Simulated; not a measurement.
# Cl8Na6Cd, r2SCAN: a self-consistent calculation at fixed positions

Program: an electronic-structure code (development build), plane waves with its own PAW datasets. The cell is a known structure type with other elements put in, at an estimated volume. It was generated, and needn't be a real material.

## Input

Lengths are in Å, energies in eV and positions fractional. Keys for the starting density, mixing and convergence are left out.

```yaml
crystal:
  lattice:
    - [0.0, 5.733839, 5.733839]
    - [5.733839, 0.0, 5.733839]
    - [5.733839, 5.733839, 0.0]
  atoms:
    - { symbol: Cl, position: [0.25, 0.25, 0.25] }
    - { symbol: Cl, position: [0.75, 0.75, 0.75] }
    - { symbol: Na, position: [0.5, 0.0, 0.0] }
    - { symbol: Na, position: [0.5, 0.0, 0.5] }
    - { symbol: Na, position: [0.0, 0.5, 0.5] }
    - { symbol: Na, position: [0.0, 0.5, 0.0] }
    - { symbol: Na, position: [0.5, 0.5, 0.0] }
    - { symbol: Na, position: [0.0, 0.0, 0.5] }
    - { symbol: Cl, position: [0.7713, 0.2287, 0.2287] }
    - { symbol: Cl, position: [0.2287, 0.7713, 0.2287] }
    - { symbol: Cl, position: [0.2287, 0.7713, 0.7713] }
    - { symbol: Cl, position: [0.7713, 0.2287, 0.7713] }
    - { symbol: Cl, position: [0.2287, 0.2287, 0.7713] }
    - { symbol: Cl, position: [0.7713, 0.7713, 0.2287] }
    - { symbol: Cd, position: [0.0, 0.0, 0.0] }
kpoints:
  mp_grid: { grid: [3, 3, 3], shift: [0.0, 0.0, 0.0] }
magnetization:
  spin_polarized: false
scf:
  occupations: { method: fermi_dirac }
  lower_state_search: "off"
hamiltonian:
  pseudopotentials: { kind: paw }
  xc: r2scan
basis:
  ecutwfc: 500
```

## Result

- Free energy: -25897.2773 eV per cell, -1726.4852 eV per atom (its zero depends on the PAW datasets)
- Energy extrapolated to zero smearing: -25897.2773 eV per cell
- Valence electrons: 130
- k-points at the start of the run: 4
- Spin: not polarised

Electrons near each atom are the smooth valence density's integral over a sphere (radii in Å: Cl 1.28, Na 1.40, Cd 1.40). The spheres may overlap, only waves up to 11 Å⁻¹ are summed, and the values aren't ionic charges.

| Atom | Electrons |
|---|---|
| Cl 1 | 6.24 |
| Cl 2 | 6.24 |
| Na 3 | 8.20 |
| Na 4 | 8.20 |
| Na 5 | 8.20 |
| Na 6 | 8.20 |
| Na 7 | 8.20 |
| Na 8 | 8.20 |
| Cl 9 | 6.25 |
| Cl 10 | 6.25 |
| Cl 11 | 6.25 |
| Cl 12 | 6.25 |
| Cl 13 | 6.25 |
| Cl 14 | 6.25 |
| Cd 15 | 18.59 |

Long-wave Fourier components of the smooth valence density, as its integral over the cell times exp(-iG·r), in electrons:

| h k l | d, Å | Re | Im |
|---|---|---|---|
| 0 0 1 | 6.621 | 23.0 | 0.00 |
| 0 1 0 | 6.621 | 23.0 | 0.00 |
| 1 0 0 | 6.621 | 23.0 | 0.00 |
| 1 1 1 | 6.621 | 23.0 | 0.00 |
| 0 1 1 | 5.734 | 2.00 | 0.00 |
| 1 0 1 | 5.734 | 2.00 | 0.00 |
| 1 1 0 | 5.734 | 2.00 | 0.00 |
| 1 2 1 | 4.054 | 1.77 | 0.00 |
| 2 1 1 | 4.054 | 1.77 | 0.00 |
| 0 1 -1 | 4.054 | 1.77 | 0.00 |
| 1 0 -1 | 4.054 | 1.77 | 0.00 |
| 1 1 2 | 4.054 | 1.77 | 0.00 |
| 1 -1 0 | 4.054 | 1.77 | 0.00 |
| 0 1 2 | 3.458 | 13.5 | 0.00 |

This state isn't known to be the ground state.
